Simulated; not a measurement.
# In2Li5, LDA with spin-orbit coupling: a self-consistent calculation at fixed positions

Program: an electronic-structure code (development build), plane waves with its own PAW datasets. The cell is a known structure type with other elements put in, then strained and with its atoms displaced. It was generated, and needn't be a real material.

## Input

Lengths are in Å, energies in eV and positions fractional. Keys for the starting density, mixing and convergence are left out.

```yaml
crystal:
  lattice:
    - [2.400766, 4.097588, 0.025248]
    - [-2.458853, 4.131124, 0.008353]
    - [0.042923, -2.715851, 6.719388]
  atoms:
    - { symbol: In, position: [0.009689, 0.069378, 0.19248] }
    - { symbol: In, position: [0.999402, 0.856986, 0.797364] }
    - { symbol: Li, position: [0.471714, 0.561155, 0.493541] }
    - { symbol: Li, position: [0.281072, 0.234615, 0.656094] }
    - { symbol: Li, position: [0.803975, 0.753676, 0.392179] }
    - { symbol: Li, position: [0.455091, 0.365355, 0.057428] }
    - { symbol: Li, position: [0.626918, 0.640332, 0.937195] }
kpoints:
  mp_grid: { grid: [5, 5, 3], shift: [0.0, 0.5, 0.5] }
magnetization:
  noncollinear: true
  spin_orbit: true
scf:
  occupations: { method: fermi_dirac }
hamiltonian:
  pseudopotentials: { kind: paw_fr }
  xc: lda
basis:
  ecutwfc: 420
```

## Result

- Free energy: -11927.4361 eV per cell, -1703.9194 eV per atom (its zero depends on the PAW datasets)
- Energy extrapolated to zero smearing: -11927.3949 eV per cell
- Valence electrons: 41
- k-points at the start of the run: 38
- Spin: spinor wavefunctions, with every site's spin moment under 0.01 μB

Electrons near each atom are the smooth valence density's integral over a sphere (radii in Å: In 1.40, Li 1.40). The spheres may overlap, only waves up to 11 Å⁻¹ are summed, and the values aren't ionic charges.

| Atom | Electrons |
|---|---|
| In 1 | 11.55 |
| In 2 | 11.60 |
| Li 3 | 2.51 |
| Li 4 | 2.66 |
| Li 5 | 2.64 |
| Li 6 | 2.82 |
| Li 7 | 2.69 |

Long-wave Fourier components of the smooth valence density, as its integral over the cell times exp(-iG·r), in electrons:

| h k l | d, Å | Re | Im |
|---|---|---|---|
| 0 0 1 | 6.730 | 6.21 | 0.76 |
| 0 1 0 | 4.120 | 9.98 | 4.33 |
| 1 0 0 | 4.081 | 13.5 | -0.04 |
| 1 1 -1 | 4.025 | 15.5 | 3.34 |
| 0 1 -1 | 3.888 | 12.5 | 1.61 |
| 1 0 -1 | 3.831 | 2.69 | 0.96 |
| 1 1 0 | 3.821 | 12.3 | 3.14 |
| 0 0 2 | 3.365 | -8.69 | -0.51 |
| 0 1 1 | 3.230 | -4.18 | -2.36 |
| 1 0 1 | 3.226 | 5.27 | 0.26 |
| 1 1 -2 | 3.176 | -2.75 | -0.33 |
| 0 1 -2 | 2.917 | -1.53 | 1.39 |
| 1 1 1 | 2.894 | -2.53 | -2.45 |
| 1 0 -2 | 2.882 | -10.3 | 1.28 |

This state isn't known to be the ground state.
